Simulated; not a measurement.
# PtCl2, r2SCAN: a self-consistent calculation at fixed positions

Program: an electronic-structure code (development build), plane waves with its own PAW datasets. The cell is a known structure type with other elements put in, at an estimated volume. It was generated, and needn't be a real material.

## Input

Lengths are in Å, energies in eV and positions fractional. Keys for the starting density, mixing and convergence are left out.

```yaml
crystal:
  lattice:
    - [3.631352, 0.0, 0.0]
    - [-1.815676, 3.144845, 0.0]
    - [0.0, -2.09656, 5.922425]
  atoms:
    - { symbol: Pt, position: [0.0, 0.0, 0.0] }
    - { symbol: Cl, position: [0.25, 0.5, 0.75] }
    - { symbol: Cl, position: [0.75, 0.5, 0.25] }
kpoints:
  mp_grid: { grid: [6, 6, 3], shift: [0.0, 0.0, 0.0] }
magnetization:
  spin_polarized: false
scf:
  occupations: { method: fermi_dirac }
  lower_state_search: "off"
hamiltonian:
  pseudopotentials: { kind: paw }
  xc: r2scan
basis:
  ecutwfc: 500
```

## Result

- Free energy: -14704.0370 eV per cell, -4901.3457 eV per atom (its zero depends on the PAW datasets)
- Energy extrapolated to zero smearing: -14703.9456 eV per cell
- Valence electrons: 32
- k-points at the start of the run: 34
- Spin: not polarised

Electrons near each atom are the smooth valence density's integral over a sphere (radii in Å: Pt 1.40, Cl 1.28). The spheres may overlap, only waves up to 11 Å⁻¹ are summed, and the values aren't ionic charges.

| Atom | Electrons |
|---|---|
| Pt 1 | 16.71 |
| Cl 2 | 6.18 |
| Cl 3 | 6.18 |

Long-wave Fourier components of the smooth valence density, as its integral over the cell times exp(-iG·r), in electrons:

| h k l | d, Å | Re | Im |
|---|---|---|---|
| 0 0 1 | 5.922 | 15.5 | 0.00 |
| 1 0 0 | 3.097 | 11.1 | 0.00 |
| 1 -1 0 | 3.097 | 11.1 | 0.00 |
| 0 1 -1 | 3.097 | 11.1 | 0.00 |
| 0 1 0 | 2.965 | 3.95 | 0.00 |
| 1 0 -1 | 2.965 | 3.95 | 0.00 |
| 1 -1 1 | 2.965 | 3.95 | 0.00 |
| 0 0 2 | 2.961 | 3.97 | 0.00 |
| 1 0 1 | 2.567 | 14.5 | 0.00 |
| 1 -1 -1 | 2.567 | 14.5 | 0.00 |
| 0 1 -2 | 2.567 | 14.5 | 0.00 |
| 1 0 -2 | 2.355 | 8.27 | 0.00 |
| 1 -1 2 | 2.355 | 8.27 | 0.00 |
| 0 1 1 | 2.355 | 8.27 | 0.00 |

This state isn't known to be the ground state.
